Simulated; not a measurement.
# Cr2Fe4O8, a composed functional +U: a self-consistent calculation at fixed positions

Program: an electronic-structure code (development build), plane waves with its own PAW datasets. The cell is a known structure type with other elements put in, at an estimated volume. It was generated, and needn't be a real material.

## Input

Lengths are in Å, energies in eV and positions fractional. Keys for the starting density, mixing and convergence are left out.

```yaml
crystal:
  lattice:
    - [0.0, 4.07579189, 4.07579189]
    - [4.07579189, 0.0, 4.07579189]
    - [4.07579189, 4.07579189, 0.0]
  atoms:
    - { symbol: Cr, position: [0.0, 0.0, 0.0] }
    - { symbol: Cr, position: [0.25, 0.25, 0.25] }
    - { symbol: Fe, position: [0.625, 0.625, 0.625] }
    - { symbol: Fe, position: [0.125, 0.625, 0.625] }
    - { symbol: Fe, position: [0.625, 0.625, 0.125] }
    - { symbol: Fe, position: [0.625, 0.125, 0.625] }
    - { symbol: O, position: [0.3912, 0.3912, 0.3912] }
    - { symbol: O, position: [0.4236, 0.8588, 0.8588] }
    - { symbol: O, position: [0.3912, 0.3912, 0.8264] }
    - { symbol: O, position: [0.8588, 0.4236, 0.8588] }
    - { symbol: O, position: [0.8264, 0.3912, 0.3912] }
    - { symbol: O, position: [0.8588, 0.8588, 0.8588] }
    - { symbol: O, position: [0.3912, 0.8264, 0.3912] }
    - { symbol: O, position: [0.8588, 0.8588, 0.4236] }
kpoints:
  mp_grid: { grid: [4, 4, 4], shift: [0.0, 0.0, 0.0] }
magnetization:
  spin_polarized: false
scf:
  occupations: { method: fermi_dirac }
  lower_state_search: "off"
hamiltonian:
  pseudopotentials: { kind: paw }
  xc: { exchange: r2scan, correlation: pbe }
  hubbard:
    projectors: all-electron-ortho-atomic
    sites: [{ species: Cr, l: d, u_eff: 3.72 }]
basis:
  ecutwfc: 500
```

## Result

- Free energy: -29246.4217 eV per cell, -2089.0301 eV per atom (its zero depends on the PAW datasets)
- Energy extrapolated to zero smearing: -29246.0809 eV per cell
- Valence electrons: 140
- k-points at the start of the run: 8
- Spin: not polarised

Electrons near each atom are the smooth valence density's integral over a sphere (radii in Å: Cr 1.40, Fe 1.40, O 0.95). The spheres may overlap, only waves up to 11 Å⁻¹ are summed, and the values aren't ionic charges.

| Atom | Electrons |
|---|---|
| Cr 1 | 13.56 |
| Cr 2 | 13.56 |
| Fe 3 | 16.98 |
| Fe 4 | 16.98 |
| Fe 5 | 16.98 |
| Fe 6 | 16.98 |
| O 7 | 5.84 |
| O 8 | 5.84 |
| O 9 | 5.84 |
| O 10 | 5.84 |
| O 11 | 5.84 |
| O 12 | 5.84 |
| O 13 | 5.84 |
| O 14 | 5.84 |

Eigenvalues of the Hubbard occupation matrices (for one spin):

- Cr 1 3d: 0.12 0.12 0.12 0.94 0.94
- Cr 2 3d: 0.12 0.12 0.12 0.94 0.94

Long-wave Fourier components of the smooth valence density, as its integral over the cell times exp(-iG·r), in electrons:

| h k l | d, Å | Re | Im |
|---|---|---|---|
| 0 0 1 | 4.706 | -12.4 | 12.4 |
| 0 1 0 | 4.706 | -12.4 | 12.4 |
| 1 0 0 | 4.706 | -12.4 | 12.4 |
| 1 1 1 | 4.706 | -12.4 | -12.4 |
| 0 1 -1 | 2.882 | 19.6 | 0.00 |
| 1 0 -1 | 2.882 | 19.6 | 0.00 |
| 1 1 2 | 2.882 | 19.6 | 0.00 |
| 1 2 1 | 2.882 | 19.6 | 0.00 |
| 1 -1 0 | 2.882 | 19.6 | 0.00 |
| 2 1 1 | 2.882 | 19.6 | 0.00 |
| 0 1 2 | 2.458 | 21.2 | 21.2 |
| 0 2 1 | 2.458 | 21.2 | 21.2 |
| 1 0 2 | 2.458 | 21.2 | 21.2 |
| 1 2 2 | 2.458 | 21.2 | -21.2 |

This state isn't known to be the ground state.
